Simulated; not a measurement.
# Cs2Cu4Br6, revPBE: a self-consistent calculation at fixed positions

Program: an electronic-structure code (development build), plane waves with its own PAW datasets. The cell is strained, with displaced atoms. It was generated, and needn't be a real material.

## Input

Lengths are in Å, energies in eV and positions fractional. Keys for the starting density, mixing and convergence are left out.

```yaml
crystal:
  lattice:
    - [4.862345, 6.076178, 0.006785]
    - [4.869546, -6.081935, 0.015101]
    - [-0.012889, 0.003915, -5.710225]
  atoms:
    - { symbol: Cs, position: [0.677593, 0.336239, 0.736801] }
    - { symbol: Cs, position: [0.347026, 0.675146, 0.246105] }
    - { symbol: Cu, position: [0.827244, 0.84968, 0.942842] }
    - { symbol: Cu, position: [0.139727, 0.161032, 0.515291] }
    - { symbol: Cu, position: [0.139306, 0.152412, 0.991058] }
    - { symbol: Cu, position: [0.899149, 0.844719, 0.468991] }
    - { symbol: Br, position: [0.088131, 0.848922, 0.753141] }
    - { symbol: Br, position: [0.869732, 0.090731, 0.285888] }
    - { symbol: Br, position: [0.604291, 0.796418, 0.736923] }
    - { symbol: Br, position: [0.421793, 0.202711, 0.267366] }
    - { symbol: Br, position: [0.801125, 0.629003, 0.228176] }
    - { symbol: Br, position: [0.151971, 0.436695, 0.764185] }
kpoints:
  mp_grid: { grid: [3, 3, 3], shift: [0.5, 0.5, 0.5] }
magnetization:
  spin_polarized: false
scf:
  occupations: { method: fermi_dirac }
  lower_state_search: "off"
hamiltonian:
  pseudopotentials: { kind: paw }
  xc: revpbe
basis:
  ecutwfc: 420
```

## Result

- Free energy: -54603.8955 eV per cell, -4550.3246 eV per atom (its zero depends on the PAW datasets)
- Energy extrapolated to zero smearing: -54603.8954 eV per cell
- Valence electrons: 136
- k-points at the start of the run: 14
- Spin: not polarised

Electrons near each atom are the smooth valence density's integral over a sphere (radii in Å: Cs 1.40, Cu 1.40, Br 1.40). The spheres may overlap, only waves up to 11 Å⁻¹ are summed, and the values aren't ionic charges.

| Atom | Electrons |
|---|---|
| Cs 1 | 6.71 |
| Cs 2 | 6.71 |
| Cu 3 | 19.06 |
| Cu 4 | 18.36 |
| Cu 5 | 18.22 |
| Cu 6 | 19.14 |
| Br 7 | 6.34 |
| Br 8 | 6.28 |
| Br 9 | 6.43 |
| Br 10 | 6.12 |
| Br 11 | 6.35 |
| Br 12 | 6.13 |

Long-wave Fourier components of the smooth valence density, as its integral over the cell times exp(-iG·r), in electrons:

| h k l | d, Å | Re | Im |
|---|---|---|---|
| 0 1 0 | 7.602 | 36.0 | 3.54 |
| 1 0 0 | 7.593 | 43.3 | 2.42 |
| 1 -1 0 | 6.079 | 68.4 | 0.87 |
| 0 0 1 | 5.710 | -2.05 | 5.58 |
| 1 1 0 | 4.866 | -13.8 | 2.62 |
| 0 1 -1 | 4.575 | -0.15 | 0.72 |
| 1 0 -1 | 4.570 | -3.83 | -1.96 |
| 1 0 1 | 4.558 | -6.48 | 8.08 |
| 0 1 1 | 4.556 | -1.99 | 1.61 |
| 1 -1 1 | 4.165 | -1.86 | 8.15 |
| 1 -1 -1 | 4.159 | 2.13 | 4.02 |
| 0 2 0 | 3.801 | -31.6 | -0.09 |
| 2 0 0 | 3.797 | -13.9 | -3.81 |
| 1 -2 0 | 3.743 | 37.0 | -1.14 |

This state isn't known to be the ground state.
